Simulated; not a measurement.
# Ge8Li4Ca4, a composed functional: a self-consistent calculation at fixed positions

Program: an electronic-structure code (development build), plane waves with its own PAW datasets. The cell is strained, with displaced atoms. It was generated, and needn't be a real material.

## Input

Lengths are in Å, energies in eV and positions fractional. Keys for the starting density, mixing and convergence are left out.

```yaml
crystal:
  lattice:
    - [8.065485, 0.013946, 0.184172]
    - [0.006792, 3.962876, 0.018216]
    - [0.245791, 0.049921, 11.022]
  atoms:
    - { symbol: Ge, position: [0.667423, 0.256745, 0.676941] }
    - { symbol: Ge, position: [0.834874, 0.741155, 0.169136] }
    - { symbol: Ge, position: [0.134753, 0.261359, 0.81872] }
    - { symbol: Ge, position: [0.325942, 0.770948, 0.33352] }
    - { symbol: Li, position: [0.958235, 0.227865, 0.625764] }
    - { symbol: Li, position: [0.495847, 0.730066, 0.108796] }
    - { symbol: Li, position: [0.52159, 0.288251, 0.884183] }
    - { symbol: Li, position: [0.01726, 0.756597, 0.365505] }
    - { symbol: Ge, position: [0.240465, 0.213197, 0.43692] }
    - { symbol: Ge, position: [0.275182, 0.810987, 0.952271] }
    - { symbol: Ge, position: [0.730649, 0.213332, 0.068013] }
    - { symbol: Ge, position: [0.780332, 0.774065, 0.549741] }
    - { symbol: Ca, position: [0.127907, 0.259716, 0.142253] }
    - { symbol: Ca, position: [0.363202, 0.75894, 0.64256] }
    - { symbol: Ca, position: [0.633797, 0.233864, 0.368032] }
    - { symbol: Ca, position: [0.87761, 0.731936, 0.858923] }
kpoints:
  mp_grid: { grid: [3, 5, 2], shift: [0.0, 0.5, 0.5] }
magnetization:
  spin_polarized: false
scf:
  occupations: { method: fermi_dirac }
  lower_state_search: "off"
hamiltonian:
  pseudopotentials: { kind: paw }
  xc: { exchange: r2scan, correlation: pbe }
basis:
  ecutwfc: 500
```

## Result

- Free energy: -42533.8104 eV per cell, -2658.3632 eV per atom (its zero depends on the PAW datasets)
- Energy extrapolated to zero smearing: -42533.7296 eV per cell
- Valence electrons: 164
- k-points at the start of the run: 15
- Spin: not polarised

Electrons near each atom are the smooth valence density's integral over a sphere (radii in Å: Ge 1.40, Li 1.40, Ca 1.40). The spheres may overlap, only waves up to 11 Å⁻¹ are summed, and the values aren't ionic charges.

| Atom | Electrons |
|---|---|
| Ge 1 | 13.00 |
| Ge 2 | 13.08 |
| Ge 3 | 12.90 |
| Ge 4 | 13.20 |
| Li 5 | 2.91 |
| Li 6 | 2.69 |
| Li 7 | 2.65 |
| Li 8 | 2.80 |
| Ge 9 | 13.14 |
| Ge 10 | 12.85 |
| Ge 11 | 13.05 |
| Ge 12 | 12.99 |
| Ca 13 | 8.39 |
| Ca 14 | 8.34 |
| Ca 15 | 8.36 |
| Ca 16 | 8.39 |

Long-wave Fourier components of the smooth valence density, as its integral over the cell times exp(-iG·r), in electrons:

| h k l | d, Å | Re | Im |
|---|---|---|---|
| 0 0 1 | 11.013 | -0.59 | -1.39 |
| 1 0 0 | 8.059 | 3.24 | 1.44 |
| 1 0 1 | 6.648 | 11.8 | 2.65 |
| 1 0 -1 | 6.369 | 15.3 | -0.73 |
| 0 0 2 | 5.507 | 3.53 | -0.78 |
| 1 0 2 | 4.645 | 38.5 | -0.46 |
| 1 0 -2 | 4.454 | -45.6 | -0.54 |
| 2 0 0 | 4.030 | -55.3 | 1.90 |
| 0 1 0 | 3.963 | 10.0 | -0.35 |
| 2 0 1 | 3.841 | 13.7 | 3.83 |
| 0 1 1 | 3.740 | 8.67 | -2.45 |
| 2 0 -1 | 3.730 | -5.31 | -8.50 |
| 0 1 -1 | 3.718 | -10.8 | 2.78 |
| 0 0 3 | 3.671 | 0.00 | -8.53 |

This state isn't known to be the ground state.
